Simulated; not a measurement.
# Pd4Cl8, PBE +U: a self-consistent calculation at fixed positions

Program: an electronic-structure code (development build), plane waves with its own PAW datasets. The cell is a known structure type with other elements put in, at an estimated volume. It was generated, and needn't be a real material.

## Input

Lengths are in Å, energies in eV and positions fractional. Keys for the starting density, mixing and convergence are left out.

```yaml
crystal:
  lattice:
    - [3.56370337, 3.56370337, 2.88305071]
    - [3.56370337, -3.56370337, 2.88305071]
    - [-3.56370337, -3.56370337, 8.64915213]
  atoms:
    - { symbol: Pd, position: [0.125, 0.0, 0.125] }
    - { symbol: Pd, position: [0.625, 0.0, 0.625] }
    - { symbol: Pd, position: [0.375, 0.0, 0.375] }
    - { symbol: Pd, position: [0.875, 0.0, 0.875] }
    - { symbol: Cl, position: [0.24, 0.5, 0.42] }
    - { symbol: Cl, position: [0.74, 0.5, 0.92] }
    - { symbol: Cl, position: [0.33, 0.18, 0.83] }
    - { symbol: Cl, position: [0.83, 0.18, 0.33] }
    - { symbol: Cl, position: [0.26, 0.5, 0.08] }
    - { symbol: Cl, position: [0.76, 0.5, 0.58] }
    - { symbol: Cl, position: [0.17, 0.82, 0.67] }
    - { symbol: Cl, position: [0.67, 0.82, 0.17] }
kpoints:
  mp_grid: { grid: [3, 4, 2], shift: [0.5, 0.5, 0.5] }
magnetization:
  spin_polarized: true
scf:
  occupations: { method: fermi_dirac }
hamiltonian:
  pseudopotentials: { kind: paw }
  xc: pbe
  hubbard:
    projectors: all-electron-ortho-atomic
    sites:
      - { species: Pd, l: d, u_eff: 1.48 }
      - { species: Cl, l: p, u_eff: 0.0 }
    v: [{ species: [Pd, Cl], l: [d, p], v: 0.6, r_cut: 3.65 }]
basis:
  ecutwfc: 420
```

## Result

- Free energy: -36521.2240 eV per cell, -3043.4353 eV per atom (its zero depends on the PAW datasets)
- Energy extrapolated to zero smearing: -36520.9993 eV per cell
- Valence electrons: 128
- k-points at the start of the run: 12
- Spin: collinear
- Total spin moment of the cell: about 7.9 μB

Electrons near each atom are the smooth valence density's integral over a sphere (radii in Å: Pd 1.40, Cl 1.28). The spheres may overlap, only waves up to 11 Å⁻¹ are summed, and the values aren't ionic charges. The spin moments are the program's own, from other spheres that don't overlap.

| Atom | Electrons | Spin moment, μB |
|---|---|---|
| Pd 1 | 16.71 | 0.94 |
| Pd 2 | 16.71 | 0.94 |
| Pd 3 | 16.71 | 0.94 |
| Pd 4 | 16.71 | 0.94 |
| Cl 5 | 5.97 | 0.50 |
| Cl 6 | 5.97 | 0.50 |
| Cl 7 | 5.97 | 0.50 |
| Cl 8 | 5.97 | 0.50 |
| Cl 9 | 5.97 | 0.50 |
| Cl 10 | 5.97 | 0.50 |
| Cl 11 | 5.97 | 0.50 |
| Cl 12 | 5.97 | 0.50 |

Long-wave Fourier components of the smooth valence density, as its integral over the cell times exp(-iG·r), in electrons:

| h k l | d, Å | Re | Im |
|---|---|---|---|
| 0 1 0 | 5.040 | 47.7 | 0.00 |
| 1 0 -1 | 5.040 | 47.7 | 0.00 |
| 1 -1 -1 | 3.564 | 37.4 | 0.00 |
| 1 1 -1 | 3.564 | 37.4 | 0.00 |
| 1 1 3 | 2.883 | -18.8 | 0.00 |
| 2 0 0 | 2.790 | -18.7 | 0.00 |
| 1 2 1 | 2.790 | -18.7 | 0.00 |
| 1 -1 1 | 2.790 | 18.7 | 0.00 |
| 1 -1 -3 | 2.790 | -18.7 | 0.00 |
| 2 1 0 | 2.790 | 18.7 | 0.00 |
| 0 1 -2 | 2.790 | -18.7 | 0.00 |
| 0 2 2 | 2.790 | 18.7 | 0.00 |
| 1 0 -3 | 2.790 | 18.7 | 0.00 |
| 0 2 0 | 2.520 | 43.8 | 0.00 |

This state isn't known to be the ground state.
